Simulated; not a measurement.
# Ni4Nd8O16, a composed functional: a self-consistent calculation at fixed positions

Program: an electronic-structure code (development build), plane waves with its own PAW datasets. The cell is a slab in vacuum. It was generated, and needn't be a real material.

## Input

Lengths are in Å, energies in eV and positions fractional. Keys for the starting density, mixing and convergence are left out.

```yaml
crystal:
  lattice:
    - [6.641612, 0.0, 0.0]
    - [-0.211647, -5.596241, 0.0]
    - [0.0, 0.0, 26.69057272]
  atoms:
    - { symbol: Ni, position: [0.767437, 0.007458, 0.44757786] }
    - { symbol: Ni, position: [0.426421, 0.050147, 0.62618171] }
    - { symbol: Ni, position: [0.90861, 0.508772, 0.35763733] }
    - { symbol: Ni, position: [0.578922, 0.52056, 0.53774803] }
    - { symbol: Nd, position: [0.688319, 0.028042, 0.3296852] }
    - { symbol: Nd, position: [0.381292, 0.04761, 0.51024506] }
    - { symbol: Nd, position: [0.535414, 0.490743, 0.41999249] }
    - { symbol: Nd, position: [0.189639, 0.489879, 0.60813525] }
    - { symbol: Nd, position: [0.154047, 0.990011, 0.37817676] }
    - { symbol: Nd, position: [0.82429, 0.014461, 0.55687651] }
    - { symbol: Nd, position: [0.976103, 0.540845, 0.47218465] }
    - { symbol: Nd, position: [0.634401, 0.549472, 0.6514396] }
    - { symbol: O, position: [0.791403, 0.758722, 0.39827986] }
    - { symbol: O, position: [0.458252, 0.797317, 0.58022162] }
    - { symbol: O, position: [0.867071, 0.268594, 0.40544806] }
    - { symbol: O, position: [0.533414, 0.288025, 0.58746006] }
    - { symbol: O, position: [0.703632, 0.280527, 0.49507317] }
    - { symbol: O, position: [0.386767, 0.292634, 0.6815355] }
    - { symbol: O, position: [0.649935, 0.762588, 0.49203245] }
    - { symbol: O, position: [0.297094, 0.789249, 0.67070586] }
    - { symbol: O, position: [0.054361, 0.969314, 0.47801552] }
    - { symbol: O, position: [0.713113, 0.995785, 0.65719212] }
    - { symbol: O, position: [0.226441, 0.581522, 0.38935896] }
    - { symbol: O, position: [0.87845, 0.615345, 0.57087858] }
    - { symbol: O, position: [0.459393, 0.088938, 0.41502074] }
    - { symbol: O, position: [0.103163, 0.101855, 0.59838696] }
    - { symbol: O, position: [0.631318, 0.440921, 0.3184645] }
    - { symbol: O, position: [0.287, 0.478499, 0.50542056] }
kpoints:
  mp_grid: { grid: [3, 3, 1], shift: [0.5, 0.5, 0.0] }
magnetization:
  spin_polarized: false
scf:
  occupations: { method: fermi_dirac }
  lower_state_search: "off"
hamiltonian:
  pseudopotentials: { kind: paw }
  xc:
    exchange: { pbe: { weight: 1.0, kappa: 0.526, mu: 0.216 } }
    correlation: pbe
efield:
  axis: 3
  dipole_correction: true
basis:
  ecutwfc: 420
```

## Result

- Free energy: -90930.5222 eV per cell, -3247.5186 eV per atom (its zero depends on the PAW datasets)
- Energy extrapolated to zero smearing: -90928.2391 eV per cell
- Valence electrons: 280
- k-points at the start of the run: 5
- Spin: not polarised

Electrons near each atom are the smooth valence density's integral over a sphere (radii in Å: Ni 1.38, Nd 1.40, O 0.95). The spheres may overlap, only waves up to 11 Å⁻¹ are summed, and the values aren't ionic charges.

| Atom | Electrons |
|---|---|
| Ni 1 | 18.26 |
| Ni 2 | 18.26 |
| Ni 3 | 17.85 |
| Ni 4 | 18.34 |
| Nd 5 | 11.52 |
| Nd 6 | 11.56 |
| Nd 7 | 11.62 |
| Nd 8 | 11.53 |
| Nd 9 | 11.54 |
| Nd 10 | 11.63 |
| Nd 11 | 11.59 |
| Nd 12 | 11.50 |
| O 13 | 5.71 |
| O 14 | 5.66 |
| O 15 | 5.70 |
| O 16 | 5.76 |
| O 17 | 5.71 |
| O 18 | 5.47 |
| O 19 | 5.72 |
| O 20 | 5.43 |
| O 21 | 5.61 |
| O 22 | 5.42 |
| O 23 | 5.56 |
| O 24 | 5.59 |
| O 25 | 5.62 |
| O 26 | 5.59 |
| O 27 | 5.47 |
| O 28 | 5.58 |

Long-wave Fourier components of the smooth valence density, as its integral over the cell times exp(-iG·r), in electrons:

| h k l | d, Å | Re | Im |
|---|---|---|---|
| 0 0 1 | 26.691 | -221 | -0.43 |
| 0 0 2 | 13.345 | 89.8 | 0.17 |
| 0 0 3 | 8.897 | 20.7 | 0.02 |
| 0 0 4 | 6.673 | -52.3 | 0.73 |
| 1 0 0 | 6.637 | -32.1 | 38.0 |
| 1 0 1 | 6.441 | 49.2 | -61.4 |
| 1 0 -1 | 6.441 | -3.69 | 0.03 |
| 1 0 2 | 5.943 | -35.1 | 57.4 |
| 1 0 -2 | 5.943 | 25.7 | -25.1 |
| 0 1 0 | 5.596 | -0.84 | -4.87 |
| 0 1 1 | 5.477 | 0.34 | 7.85 |
| 0 1 -1 | 5.477 | -0.34 | -2.80 |
| 0 0 5 | 5.338 | 20.8 | -1.63 |
| 1 0 3 | 5.320 | 8.81 | -34.6 |

This state isn't known to be the ground state.
